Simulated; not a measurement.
# Hg3Sr3O6NaS, a composed functional: a self-consistent calculation at fixed positions

Program: an electronic-structure code (development build), plane waves with its own PAW datasets. The cell is a stack of two films. It was generated, and needn't be a real material.

## Input

Lengths are in Å, energies in eV and positions fractional. Keys for the starting density, mixing and convergence are left out.

```yaml
crystal:
  lattice:
    - [3.938341, 0.006905, 0.014246]
    - [-1.96319, 3.406104, 0.007525]
    - [0.081749, 0.09706, 22.501565]
  atoms:
    - { symbol: Hg, position: [0.721531, 0.003488, 0.228775] }
    - { symbol: Hg, position: [0.283375, 0.432806, 0.776873] }
    - { symbol: Hg, position: [0.948075, 0.697605, 0.50173] }
    - { symbol: Sr, position: [0.702466, 0.058387, 0.647553] }
    - { symbol: Sr, position: [0.304003, 0.42955, 0.363815] }
    - { symbol: Sr, position: [0.908972, 0.674774, 0.093085] }
    - { symbol: O, position: [0.940135, 0.682895, 0.583922] }
    - { symbol: O, position: [0.651955, 0.060627, 0.317497] }
    - { symbol: O, position: [0.343646, 0.461163, 0.038648] }
    - { symbol: O, position: [0.99663, 0.691305, 0.419711] }
    - { symbol: O, position: [0.317896, 0.466108, 0.685711] }
    - { symbol: O, position: [0.657781, 0.068364, 0.143513] }
    - { symbol: Na, position: [0.528767, 0.910483, 0.946307] }
    - { symbol: S, position: [0.882482, 0.511445, 0.876971] }
kpoints:
  mp_grid: { grid: [5, 5, 1], shift: [0.5, 0.5, 0.0] }
magnetization:
  spin_polarized: false
scf:
  occupations: { method: fermi_dirac }
  lower_state_search: "off"
hamiltonian:
  pseudopotentials: { kind: paw }
  xc:
    exchange: { pbe: { weight: 1.0, kappa: 1.064, mu: 0.203 } }
    correlation: lyp
total_charge: 2
basis:
  ecutwfc: 420
```

## Result

- Free energy: -57753.3608 eV per cell, -4125.2401 eV per atom (its zero depends on the PAW datasets)
- Energy extrapolated to zero smearing: -57753.0820 eV per cell
- Valence electrons: 139
- k-points at the start of the run: 13
- Spin: not polarised

Electrons near each atom are the smooth valence density's integral over a sphere (radii in Å: Hg 1.40, Sr 1.40, O 0.95, Na 1.40, S 1.32). The spheres may overlap, only waves up to 11 Å⁻¹ are summed, and the values aren't ionic charges.

| Atom | Electrons |
|---|---|
| Hg 1 | 18.67 |
| Hg 2 | 18.41 |
| Hg 3 | 19.10 |
| Sr 4 | 8.14 |
| Sr 5 | 8.09 |
| Sr 6 | 8.10 |
| O 7 | 5.62 |
| O 8 | 5.57 |
| O 9 | 5.40 |
| O 10 | 5.65 |
| O 11 | 5.61 |
| O 12 | 5.58 |
| Na 13 | 8.25 |
| S 14 | 4.92 |

Long-wave Fourier components of the smooth valence density, as its integral over the cell times exp(-iG·r), in electrons:

| h k l | d, Å | Re | Im |
|---|---|---|---|
| 0 0 1 | 22.500 | -11.0 | -3.75 |
| 0 0 2 | 11.250 | -8.82 | -4.79 |
| 0 0 3 | 7.500 | -9.97 | -4.26 |
| 0 0 4 | 5.625 | 14.9 | -0.15 |
| 0 0 5 | 4.500 | -0.97 | 1.79 |
| 0 0 6 | 3.750 | -3.52 | 3.64 |
| 1 0 0 | 3.415 | 3.40 | 12.2 |
| 0 1 0 | 3.409 | -7.02 | 14.4 |
| 1 -1 0 | 3.405 | -4.57 | 19.0 |
| 1 0 1 | 3.382 | 4.20 | -2.41 |
| 0 1 1 | 3.375 | 10.5 | -40.3 |
| 1 0 -1 | 3.372 | -50.1 | -2.43 |
| 1 -1 1 | 3.368 | -1.38 | 31.8 |
| 0 1 -1 | 3.367 | 3.49 | 15.4 |

This state isn't known to be the ground state.
